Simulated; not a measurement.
# SnSrLi2B4, PBE0: a self-consistent calculation at fixed positions

Program: an electronic-structure code (development build), plane waves with its own PAW datasets. The cell is a known structure type with other elements put in, at an estimated volume. It was generated, and needn't be a real material.

## Input

Lengths are in Å, energies in eV and positions fractional. Keys for the starting density, mixing and convergence are left out.

```yaml
crystal:
  lattice:
    - [-2.909402, 2.909402, 3.459475]
    - [2.909402, -2.909402, 3.459475]
    - [2.909402, 2.909402, -3.459475]
  atoms:
    - { symbol: Sn, position: [0.0, 0.0, 0.0] }
    - { symbol: Sr, position: [0.5, 0.5, 0.0] }
    - { symbol: Li, position: [0.25, 0.75, 0.5] }
    - { symbol: Li, position: [0.75, 0.25, 0.5] }
    - { symbol: B, position: [0.03526, 0.03526, 0.4132] }
    - { symbol: B, position: [0.96474, 0.37794, 0.0] }
    - { symbol: B, position: [0.62206, 0.62206, 0.5868] }
    - { symbol: B, position: [0.37794, 0.96474, 0.0] }
kpoints:
  mp_grid: { grid: [2, 2, 3], shift: [0, 0, 0] }
magnetization:
  spin_polarized: false
scf:
  occupations: { method: fermi_dirac }
hamiltonian:
  pseudopotentials: { kind: paw }
  xc: pbe0
basis:
  ecutwfc: 420
```

## Result

The hybrid ran on the mesh above. Its free energy and density were then corrected to a 4×4×5 mesh, by adding the change that a PBE run showed between the two meshes.

- Free energy: -10594.2261 eV per cell, -1324.2783 eV per atom (its zero depends on the PAW datasets)
- Valence electrons: 42
- k-points at the start of the run: 6
- Spin: not polarised

Electrons near each atom are the smooth valence density's integral over a sphere (radii in Å: Sn 1.40, Sr 1.40, Li 1.40, B 1.15). The spheres may overlap, only waves up to 11 Å⁻¹ are summed, and the values aren't ionic charges.

| Atom | Electrons |
|---|---|
| Sn 1 | 12.93 |
| Sr 2 | 8.23 |
| Li 3 | 3.27 |
| Li 4 | 3.27 |
| B 5 | 2.52 |
| B 6 | 2.51 |
| B 7 | 2.52 |
| B 8 | 2.51 |

Long-wave Fourier components of the smooth valence density, as its integral over the cell times exp(-iG·r), in electrons:

| h k l | d, Å | Re | Im |
|---|---|---|---|
| 0 1 0 | 4.453 | 4.92 | -0.01 |
| 0 1 -1 | 4.453 | 4.93 | 0.00 |
| 1 0 0 | 4.453 | 4.92 | -0.01 |
| 1 0 -1 | 4.453 | 4.93 | 0.00 |
| 0 0 1 | 4.114 | 12.5 | 0.03 |
| 1 -1 0 | 4.114 | 12.6 | 0.00 |
| 1 1 -1 | 3.459 | 6.69 | 0.02 |
| 1 -1 1 | 2.909 | 11.8 | -0.01 |
| 1 -1 -1 | 2.909 | 11.8 | 0.01 |
| 0 2 -1 | 2.648 | 14.6 | 3.20 |
| 1 1 0 | 2.648 | 14.6 | -3.18 |
| 1 1 -2 | 2.648 | 14.6 | -3.17 |
| 2 0 -1 | 2.648 | 14.6 | 3.20 |
| 0 1 1 | 2.436 | 2.79 | -1.35 |

This state isn't known to be the ground state.
